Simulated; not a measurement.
# Gd2P2Tl8, PBE: a self-consistent calculation at fixed positions

Program: an electronic-structure code (development build), plane waves with its own PAW datasets. The cell is disordered. It was generated, and needn't be a real material.

## Input

Lengths are in Å, energies in eV and positions fractional. Keys for the starting density, mixing and convergence are left out.

```yaml
crystal:
  lattice:
    - [5.552988, 0.467052, 0.807536]
    - [1.799689, 7.873434, 0.136589]
    - [-0.201022, -0.348792, 8.138321]
  atoms:
    - { symbol: Gd, position: [0.916196, 0.289303, 0.482411] }
    - { symbol: Gd, position: [0.299627, 0.576761, 0.438417] }
    - { symbol: P, position: [0.268353, 0.941176, 0.321524] }
    - { symbol: P, position: [0.685595, 0.096262, 0.962542] }
    - { symbol: Tl, position: [0.154115, 0.722749, 0.995831] }
    - { symbol: Tl, position: [0.890244, 0.449306, 0.938069] }
    - { symbol: Tl, position: [0.499027, 0.068548, 0.563006] }
    - { symbol: Tl, position: [0.050499, 0.933862, 0.696661] }
    - { symbol: Tl, position: [0.760495, 0.731399, 0.280587] }
    - { symbol: Tl, position: [0.612755, 0.795817, 0.814705] }
    - { symbol: Tl, position: [0.440551, 0.385499, 0.796113] }
    - { symbol: Tl, position: [0.188606, 0.090824, 0.022781] }
kpoints:
  mp_grid: { grid: [4, 3, 3], shift: [0.5, 0.0, 0.0] }
magnetization:
  spin_polarized: false
scf:
  occupations: { method: fermi_dirac }
  lower_state_search: "off"
hamiltonian:
  pseudopotentials: { kind: paw }
  xc: pbe
basis:
  ecutwfc: 420
```

## Result

- Free energy: -111712.5652 eV per cell, -9309.3804 eV per atom (its zero depends on the PAW datasets)
- Energy extrapolated to zero smearing: -111711.5974 eV per cell
- Valence electrons: 150
- k-points at the start of the run: 18
- Spin: not polarised

Electrons near each atom are the smooth valence density's integral over a sphere (radii in Å: Gd 1.40, P 1.39, Tl 1.40). The spheres may overlap, only waves up to 11 Å⁻¹ are summed, and the values aren't ionic charges.

| Atom | Electrons |
|---|---|
| Gd 1 | 15.80 |
| Gd 2 | 15.80 |
| P 3 | 4.32 |
| P 4 | 4.26 |
| Tl 5 | 11.35 |
| Tl 6 | 11.31 |
| Tl 7 | 11.34 |
| Tl 8 | 11.38 |
| Tl 9 | 11.29 |
| Tl 10 | 11.35 |
| Tl 11 | 11.36 |
| Tl 12 | 11.34 |

Long-wave Fourier components of the smooth valence density, as its integral over the cell times exp(-iG·r), in electrons:

| h k l | d, Å | Re | Im |
|---|---|---|---|
| 0 0 1 | 8.075 | -3.74 | 18.4 |
| 0 1 0 | 7.680 | 0.52 | 7.36 |
| 0 1 -1 | 5.767 | -6.34 | 2.72 |
| 0 1 1 | 5.382 | 10.2 | 16.3 |
| 1 0 0 | 5.320 | 6.71 | -8.35 |
| 1 1 0 | 5.186 | 2.67 | -7.06 |
| 1 0 1 | 4.736 | 6.07 | -9.22 |
| 1 1 1 | 4.534 | -13.5 | 0.75 |
| 1 1 -1 | 4.212 | -1.37 | -10.3 |
| 1 0 -1 | 4.197 | 7.94 | 7.03 |
| 0 0 2 | 4.037 | 23.8 | 22.4 |
| 1 -1 0 | 3.852 | -4.55 | 2.43 |
| 0 2 0 | 3.840 | -1.62 | 0.27 |
| 1 2 0 | 3.703 | -23.4 | -11.2 |

This state isn't known to be the ground state.
